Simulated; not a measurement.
# SrSbZr2F11, a composed functional: a self-consistent calculation at fixed positions

Program: an electronic-structure code (development build), plane waves with its own PAW datasets. The cell is a known structure type with other elements put in, at an estimated volume, with no exact symmetry. It was generated, and needn't be a real material.

## Input

Lengths are in Å, energies in eV and positions fractional. Keys for the starting density, mixing and convergence are left out.

```yaml
crystal:
  lattice:
    - [4.663741, 3.55407404, -0.01212641]
    - [4.6951345, -3.59638489, -0.04440004]
    - [3.56129845, -0.04910467, -7.11453722]
  atoms:
    - { symbol: Sr, position: [0.994879, 0.004396, 0.988854] }
    - { symbol: Sb, position: [0.001291, 0.998019, 0.507464] }
    - { symbol: Zr, position: [0.494981, 0.495816, 0.764065] }
    - { symbol: Zr, position: [0.498849, 0.49632, 0.238868] }
    - { symbol: F, position: [0.506588, 0.485833, 0.499225] }
    - { symbol: F, position: [0.321669, 0.68419, 0.003312] }
    - { symbol: F, position: [0.661947, 0.341786, 0.993258] }
    - { symbol: F, position: [0.267817, 0.254863, 0.355602] }
    - { symbol: F, position: [0.756453, 0.739085, 0.64717] }
    - { symbol: F, position: [0.254642, 0.258091, 0.893865] }
    - { symbol: F, position: [0.735962, 0.735624, 0.11193] }
    - { symbol: F, position: [0.226324, 0.816125, 0.696707] }
    - { symbol: F, position: [0.206781, 0.768849, 0.291037] }
    - { symbol: F, position: [0.76959, 0.186584, 0.31035] }
    - { symbol: F, position: [0.80501, 0.20835, 0.69459] }
kpoints:
  mp_grid: { grid: [4, 4, 3], shift: [0.0, 0.0, 0.5] }
magnetization:
  spin_polarized: false
scf:
  occupations: { method: gaussian, width: 0.1822 }
  lower_state_search: "off"
hamiltonian:
  pseudopotentials: { kind: paw }
  xc: { exchange: { pbe: 0.59, b88: 0.41 }, correlation: lyp }
basis:
  ecutwfc: 420
```

## Result

- Free energy: -27340.6749 eV per cell, -1822.7117 eV per atom (its zero depends on the PAW datasets)
- Energy extrapolated to zero smearing: -27340.5737 eV per cell
- Valence electrons: 126
- k-points at the start of the run: 26
- Spin: not polarised

Electrons near each atom are the smooth valence density's integral over a sphere (radii in Å: Sr 1.40, Sb 1.40, Zr 1.40, F 0.96). The spheres may overlap, only waves up to 11 Å⁻¹ are summed, and the values aren't ionic charges.

| Atom | Electrons |
|---|---|
| Sr 1 | 8.19 |
| Sb 2 | 13.04 |
| Zr 3 | 10.23 |
| Zr 4 | 10.41 |
| F 5 | 6.77 |
| F 6 | 6.75 |
| F 7 | 6.76 |
| F 8 | 6.77 |
| F 9 | 6.75 |
| F 10 | 6.78 |
| F 11 | 6.78 |
| F 12 | 6.75 |
| F 13 | 6.74 |
| F 14 | 6.74 |
| F 15 | 6.75 |

Long-wave Fourier components of the smooth valence density, as its integral over the cell times exp(-iG·r), in electrons:

| h k l | d, Å | Re | Im |
|---|---|---|---|
| 0 0 1 | 7.093 | -2.99 | 1.07 |
| 0 1 0 | 5.440 | -5.26 | -0.42 |
| 1 0 0 | 5.419 | -6.94 | -0.42 |
| 0 1 1 | 5.129 | -9.34 | 3.31 |
| 1 0 1 | 5.065 | -9.89 | 1.37 |
| 1 1 1 | 4.627 | -2.84 | -0.65 |
| 1 1 0 | 4.172 | 50.9 | 1.24 |
| 1 0 -1 | 3.810 | -5.43 | -3.40 |
| 0 1 -1 | 3.797 | -7.27 | -0.33 |
| 1 1 2 | 3.634 | -3.45 | -1.22 |
| 1 -1 0 | 3.575 | 32.0 | -1.68 |
| 0 0 2 | 3.546 | 0.21 | -0.01 |
| 0 1 2 | 3.493 | 36.0 | -2.04 |
| 1 0 2 | 3.457 | 33.7 | -0.99 |

This state isn't known to be the ground state.
